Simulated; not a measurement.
# Pt2F8, a composed functional: a self-consistent calculation at fixed positions

Program: an electronic-structure code (development build), plane waves with its own PAW datasets. The cell is strained, with displaced atoms. It was generated, and needn't be a real material.

## Input

Lengths are in Å, energies in eV and positions fractional. Keys for the starting density, mixing and convergence are left out.

```yaml
crystal:
  lattice:
    - [0.018607, 4.74047, 2.875015]
    - [-0.009707, -4.750325, 2.891031]
    - [4.854547, 0.019551, -2.875552]
  atoms:
    - { symbol: Pt, position: [0.01976, 0.978042, 0.041978] }
    - { symbol: Pt, position: [0.729158, 0.201785, 0.502896] }
    - { symbol: F, position: [0.246094, 0.006971, 0.309133] }
    - { symbol: F, position: [0.656433, 0.925281, 0.63984] }
    - { symbol: F, position: [0.723254, 0.981832, 0.166649] }
    - { symbol: F, position: [0.775632, 0.564373, 0.835198] }
    - { symbol: F, position: [0.777586, 0.532681, 0.34941] }
    - { symbol: F, position: [0.182161, 0.477896, 0.691715] }
    - { symbol: F, position: [0.200314, 0.392107, 0.188294] }
    - { symbol: F, position: [0.239382, 0.010518, 0.870101] }
kpoints:
  mp_grid: { grid: [4, 4, 4], shift: [0.0, 0.5, 0.0] }
magnetization:
  spin_polarized: false
scf:
  occupations: { method: fermi_dirac, width: 0.0184 }
  lower_state_search: "off"
hamiltonian:
  pseudopotentials: { kind: paw }
  xc: { exchange: { rpbe: 0.9, b88: 0.1 }, correlation: pbe }
basis:
  ecutwfc: 420
```

## Result

- Free energy: -31546.4020 eV per cell, -3154.6402 eV per atom (its zero depends on the PAW datasets)
- Energy extrapolated to zero smearing: -31546.4020 eV per cell
- Valence electrons: 92
- k-points at the start of the run: 32
- Spin: not polarised

Electrons near each atom are the smooth valence density's integral over a sphere (radii in Å: Pt 1.40, F 0.96). The spheres may overlap, only waves up to 11 Å⁻¹ are summed, and the values aren't ionic charges.

| Atom | Electrons |
|---|---|
| Pt 1 | 19.13 |
| Pt 2 | 17.12 |
| F 3 | 7.07 |
| F 4 | 6.75 |
| F 5 | 6.76 |
| F 6 | 6.78 |
| F 7 | 6.60 |
| F 8 | 6.60 |
| F 9 | 6.74 |
| F 10 | 6.84 |

Long-wave Fourier components of the smooth valence density, as the integral over the cell of the density times exp(-iG·r), in electrons:

| h k l | d, Å | Re | Im |
|---|---|---|---|
| 0 0 1 | 4.859 | 0.22 | -4.99 |
| 1 -1 0 | 4.745 | 2.06 | -1.68 |
| 0 1 -1 | 4.401 | 16.3 | 19.2 |
| 1 0 0 | 4.400 | 14.4 | 11.4 |
| 0 1 0 | 4.399 | 18.4 | -9.37 |
| 1 0 -1 | 4.380 | 17.2 | -13.6 |
| 1 -1 1 | 3.405 | 23.5 | -12.6 |
| 1 -1 -1 | 3.385 | 26.4 | -1.34 |
| 1 1 -1 | 2.883 | 2.19 | -0.87 |
| 1 0 1 | 2.713 | 11.0 | -16.5 |
| 0 1 -2 | 2.709 | 16.0 | 0.98 |
| 0 1 1 | 2.708 | 4.45 | 3.26 |
| 1 0 -2 | 2.699 | 3.28 | 14.0 |
| 1 -2 1 | 2.673 | 11.1 | 4.68 |

This state isn't known to be the ground state.
